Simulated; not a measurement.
# Tl3SbSe3, r2SCAN: a self-consistent calculation at fixed positions

Program: an electronic-structure code (development build), plane waves with its own PAW datasets. The cell is a known structure type with other elements put in, then strained and with its atoms displaced. It was generated, and needn't be a real material.

## Input

Lengths are in Å, energies in eV and positions fractional. Keys for the starting density, mixing and convergence are left out.

```yaml
crystal:
  lattice:
    - [6.255927, -0.001443, 0.000325]
    - [-1.712105, 6.069517, 0.030744]
    - [-1.709904, -2.255327, 5.469115]
  atoms:
    - { symbol: Tl, position: [0.976681, 0.996355, 0.601439] }
    - { symbol: Tl, position: [0.607889, 0.993275, 0.999522] }
    - { symbol: Tl, position: [0.004784, 0.615157, 0.995326] }
    - { symbol: Sb, position: [0.454967, 0.461205, 0.439418] }
    - { symbol: Se, position: [0.428776, 0.42491, 0.068636] }
    - { symbol: Se, position: [0.060981, 0.415183, 0.421994] }
    - { symbol: Se, position: [0.43232, 0.067136, 0.420625] }
kpoints:
  mp_grid: { grid: [3, 3, 4], shift: [0.5, 0.5, 0.5] }
magnetization:
  spin_polarized: false
scf:
  occupations: { method: fermi_dirac }
  lower_state_search: "off"
hamiltonian:
  pseudopotentials: { kind: paw }
  xc: r2scan
basis:
  ecutwfc: 500
```

## Result

- Free energy: -57310.6545 eV per cell, -8187.2364 eV per atom (its zero depends on the PAW datasets)
- Energy extrapolated to zero smearing: -57310.6541 eV per cell
- Valence electrons: 102
- k-points at the start of the run: 18
- Spin: not polarised

Electrons near each atom are the smooth valence density's integral over a sphere (radii in Å: Tl 1.40, Sb 1.40, Se 1.40). The spheres may overlap, only waves up to 11 Å⁻¹ are summed, and the values aren't ionic charges.

| Atom | Electrons |
|---|---|
| Tl 1 | 11.17 |
| Tl 2 | 11.19 |
| Tl 3 | 11.18 |
| Sb 4 | 13.54 |
| Se 5 | 15.33 |
| Se 6 | 15.15 |
| Se 7 | 15.11 |

Long-wave Fourier components of the smooth valence density, as the integral over the cell of the density times exp(-iG·r), in electrons:

| h k l | d, Å | Re | Im |
|---|---|---|---|
| 0 1 0 | 5.622 | -10.9 | -14.8 |
| 1 0 0 | 5.569 | -11.8 | -12.9 |
| 0 0 1 | 5.481 | -11.1 | -17.3 |
| 1 -1 0 | 5.008 | 2.91 | 2.17 |
| 0 1 -1 | 4.970 | 3.56 | 0.21 |
| 1 0 -1 | 4.960 | 3.14 | -3.54 |
| 1 1 -1 | 3.731 | -3.47 | 5.47 |
| 1 -1 -1 | 3.708 | -3.66 | -5.04 |
| 1 -1 1 | 3.686 | -4.15 | 1.43 |
| 1 1 0 | 3.373 | -12.3 | 23.5 |
| 0 1 1 | 3.345 | -14.1 | 23.8 |
| 1 0 1 | 3.326 | -13.9 | 22.0 |
| 1 -2 0 | 3.005 | -17.3 | -2.03 |
| 0 2 -1 | 3.002 | -16.1 | 3.88 |

This state isn't known to be the ground state.
